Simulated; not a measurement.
# Bi2Mg2Ba, r2SCAN: a self-consistent calculation at fixed positions

Program: an electronic-structure code (development build), plane waves with its own PAW datasets. The cell is a known structure type with other elements put in, at an estimated volume, with no exact symmetry. It was generated, and needn't be a real material.

## Input

Lengths are in Å, energies in eV and positions fractional. Keys for the starting density, mixing and convergence are left out.

```yaml
crystal:
  lattice:
    - [2.42640686, 4.23892737, -0.07546311]
    - [-2.50331211, 4.28332909, -0.02086381]
    - [-0.09234745, -0.09406414, 8.37282871]
  atoms:
    - { symbol: Bi, position: [0.329155, 0.387052, 0.264767] }
    - { symbol: Bi, position: [0.664506, 0.707867, 0.752405] }
    - { symbol: Mg, position: [0.381685, 0.292303, 0.636289] }
    - { symbol: Mg, position: [0.595906, 0.675661, 0.391522] }
    - { symbol: Ba, position: [0.965113, 0.051194, 0.010415] }
kpoints:
  mp_grid: { grid: [4, 4, 2], shift: [0.5, 0.0, 0.0] }
magnetization:
  spin_polarized: false
scf:
  occupations: { method: fermi_dirac }
  lower_state_search: "off"
hamiltonian:
  pseudopotentials: { kind: paw }
  xc: r2scan
basis:
  ecutwfc: 500
```

## Result

- Free energy: -34642.6716 eV per cell, -6928.5343 eV per atom (its zero depends on the PAW datasets)
- Energy extrapolated to zero smearing: -34642.6713 eV per cell
- Valence electrons: 60
- k-points at the start of the run: 16
- Spin: not polarised

Electrons near each atom are the smooth valence density's integral over a sphere (radii in Å: Bi 1.40, Mg 1.40, Ba 1.40). The spheres may overlap, only waves up to 11 Å⁻¹ are summed, and the values aren't ionic charges.

| Atom | Electrons |
|---|---|
| Bi 1 | 13.06 |
| Bi 2 | 13.05 |
| Mg 3 | 8.79 |
| Mg 4 | 8.84 |
| Ba 5 | 7.34 |

Long-wave Fourier components of the smooth valence density, as the integral over the cell of the density times exp(-iG·r), in electrons:

| h k l | d, Å | Re | Im |
|---|---|---|---|
| 0 0 1 | 8.370 | -6.07 | 0.66 |
| 0 1 0 | 4.300 | -11.5 | 1.09 |
| 1 1 0 | 4.260 | -9.04 | 1.44 |
| 1 0 0 | 4.232 | -17.8 | 0.10 |
| 0 0 2 | 4.185 | -15.3 | 1.50 |
| 0 1 1 | 3.837 | 3.07 | 4.03 |
| 1 1 -1 | 3.832 | 1.20 | 7.14 |
| 1 0 -1 | 3.824 | 24.3 | 2.99 |
| 0 1 -1 | 3.813 | 15.5 | -6.58 |
| 1 1 1 | 3.762 | 14.6 | -7.21 |
| 1 0 1 | 3.731 | 3.38 | 1.03 |
| 1 0 -2 | 3.022 | 18.2 | 4.08 |
| 1 1 -2 | 3.020 | -0.87 | -6.01 |
| 0 1 2 | 3.011 | -1.48 | -4.30 |

This state isn't known to be the ground state.
